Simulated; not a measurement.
# As8Ge4, a composed functional: a self-consistent calculation at fixed positions

Program: an electronic-structure code (development build), plane waves with its own PAW datasets. The cell is a known structure type with other elements put in, at an estimated volume. It was generated, and needn't be a real material.

## Input

Lengths are in Å, energies in eV and positions fractional. Keys for the starting density, mixing and convergence are left out.

```yaml
crystal:
  lattice:
    - [6.059441, 0.0, 0.0]
    - [0.0, 6.059441, 0.0]
    - [0.0, 0.0, 6.059441]
  atoms:
    - { symbol: As, position: [0.39047, 0.39047, 0.39047] }
    - { symbol: As, position: [0.10953, 0.60953, 0.89047] }
    - { symbol: As, position: [0.89047, 0.10953, 0.60953] }
    - { symbol: As, position: [0.60953, 0.89047, 0.10953] }
    - { symbol: As, position: [0.60953, 0.60953, 0.60953] }
    - { symbol: As, position: [0.89047, 0.39047, 0.10953] }
    - { symbol: As, position: [0.10953, 0.89047, 0.39047] }
    - { symbol: As, position: [0.39047, 0.10953, 0.89047] }
    - { symbol: Ge, position: [0.0, 0.0, 0.0] }
    - { symbol: Ge, position: [0.5, 0.0, 0.5] }
    - { symbol: Ge, position: [0.5, 0.5, 0.0] }
    - { symbol: Ge, position: [0.0, 0.5, 0.5] }
kpoints:
  mp_grid: { grid: [3, 3, 3], shift: [0.0, 0.0, 0.0] }
magnetization:
  spin_polarized: false
scf:
  occupations: { method: gaussian, width: 0.0352 }
  lower_state_search: "off"
hamiltonian:
  pseudopotentials: { kind: paw }
  xc: { exchange: r2scan, correlation: pbe }
basis:
  ecutwfc: 500
```

## Result

- Free energy: -56119.9209 eV per cell, -4676.6601 eV per atom (its zero depends on the PAW datasets)
- Energy extrapolated to zero smearing: -56119.9209 eV per cell
- Valence electrons: 176
- k-points at the start of the run: 4
- Spin: not polarised

Electrons near each atom are the smooth valence density's integral over a sphere (radii in Å: As 1.40, Ge 1.40). The spheres may overlap, only waves up to 11 Å⁻¹ are summed, and the values aren't ionic charges.

| Atom | Electrons |
|---|---|
| As 1 | 14.35 |
| As 2 | 14.35 |
| As 3 | 14.35 |
| As 4 | 14.35 |
| As 5 | 14.35 |
| As 6 | 14.35 |
| As 7 | 14.35 |
| As 8 | 14.35 |
| Ge 9 | 13.10 |
| Ge 10 | 13.10 |
| Ge 11 | 13.10 |
| Ge 12 | 13.10 |

Long-wave Fourier components of the smooth valence density, as its integral over the cell times exp(-iG·r), in electrons:

| h k l | d, Å | Re | Im |
|---|---|---|---|
| 1 1 1 | 3.498 | 1.17 | 0.00 |
| 1 1 -1 | 3.498 | 1.17 | 0.00 |
| 1 -1 1 | 3.498 | 1.17 | 0.00 |
| 1 -1 -1 | 3.498 | 1.17 | 0.00 |
| 0 0 2 | 3.030 | 54.5 | 0.00 |
| 0 2 0 | 3.030 | 54.5 | 0.00 |
| 2 0 0 | 3.030 | 54.5 | 0.00 |
| 0 2 1 | 2.710 | 46.8 | 0.00 |
| 0 2 -1 | 2.710 | -46.8 | 0.00 |
| 1 0 2 | 2.710 | 46.8 | 0.00 |
| 1 0 -2 | 2.710 | -46.8 | 0.00 |
| 2 1 0 | 2.710 | 46.8 | 0.00 |
| 2 -1 0 | 2.710 | -46.8 | 0.00 |
| 1 1 2 | 2.474 | -33.7 | 0.00 |

This state isn't known to be the ground state.
